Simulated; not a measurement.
# Co2TiMn, PBE: a self-consistent calculation at fixed positions

Program: an electronic-structure code (development build), plane waves with its own PAW datasets. The cell is a known structure type with other elements put in, at an estimated volume, with no exact symmetry. It was generated, and needn't be a real material.

## Input

Lengths are in Å, energies in eV and positions fractional. Keys for the starting density, mixing and convergence are left out.

```yaml
crystal:
  lattice:
    - [-0.04121671, 2.91902785, 2.88270856]
    - [2.74587281, -0.07028441, 2.85384714]
    - [2.67127898, 2.97618263, 0.03654569]
  atoms:
    - { symbol: Co, position: [0.005266901, 0.024927474, 0.979757271], spin: 2.39, spin_axis: [0.0, 0.0, 1.0] }
    - { symbol: Co, position: [0.264209006, 0.225089236, 0.25404878], spin: 2.39, spin_axis: [0.86603, 0.0, -0.5] }
    - { symbol: Ti, position: [0.505675104, 0.493229768, 0.500185283] }
    - { symbol: Mn, position: [0.735471982, 0.770723806, 0.760028901], spin: 3.58, spin_axis: [-0.86603, 0.0, -0.5] }
kpoints:
  mp_grid: { grid: [6, 5, 6], shift: [0.5, 0.5, 0.0] }
magnetization:
  noncollinear: true
  spin_orbit: false
scf:
  occupations: { method: fermi_dirac, width: 0.046 }
hamiltonian:
  pseudopotentials: { kind: paw }
  xc: pbe
basis:
  ecutwfc: 420
```

## Result

The moments were held by a constraint that the input above leaves out: spin_locking {"lock_directions": true}.

- Free energy: -16650.7454 eV per cell, -4162.6863 eV per atom (its zero depends on the PAW datasets)
- Energy extrapolated to zero smearing: -16650.7227 eV per cell
- Valence electrons: 61
- k-points at the start of the run: 90
- Spin: spinor wavefunctions
- Total spin moment of the cell: about (-1.2, 0.0, -1.0) μB

Electrons near each atom are the smooth valence density's integral over a sphere (radii in Å: Co 1.39, Ti 1.40, Mn 1.40). The spheres may overlap, only waves up to 11 Å⁻¹ are summed, and the values aren't ionic charges. The spin moments are the program's own, under a smooth weight round each atom that overlaps its neighbours', so an atom can show some of a neighbour's spin and they needn't add up to the total.

| Atom | Electrons | Spin moment (x, y, z), μB |
|---|---|---|
| Co 1 | 17.09 | -0.01, 0.00, -0.01 |
| Co 2 | 17.11 | 0.34, 0.00, -0.17 |
| Ti 3 | 11.47 | 0.09, 0.00, 0.11 |
| Mn 4 | 14.98 | -1.59, 0.00, -0.92 |

Long-wave Fourier components of the smooth valence density, as its integral over the cell times exp(-iG·r), in electrons:

| h k l | d, Å | Re | Im |
|---|---|---|---|
| 0 1 0 | 3.333 | 8.72 | -4.55 |
| 1 0 0 | 3.293 | 3.14 | -2.35 |
| 0 0 1 | 3.269 | 5.59 | -0.54 |
| 1 1 1 | 3.262 | 3.64 | 1.38 |
| 1 0 1 | 2.983 | -3.07 | 2.07 |
| 1 1 0 | 2.850 | -3.26 | -2.71 |
| 0 1 1 | 2.728 | -2.76 | 0.25 |
| 0 1 -1 | 2.072 | 31.8 | -1.27 |
| 2 1 1 | 2.049 | 32.0 | -1.62 |
| 1 -1 0 | 2.035 | 31.2 | 0.12 |
| 1 1 2 | 1.992 | 31.0 | -0.43 |
| 1 2 1 | 1.978 | 30.3 | -1.66 |
| 1 0 -1 | 1.964 | 30.5 | -1.13 |
| 1 -1 1 | 1.794 | 0.88 | 0.70 |
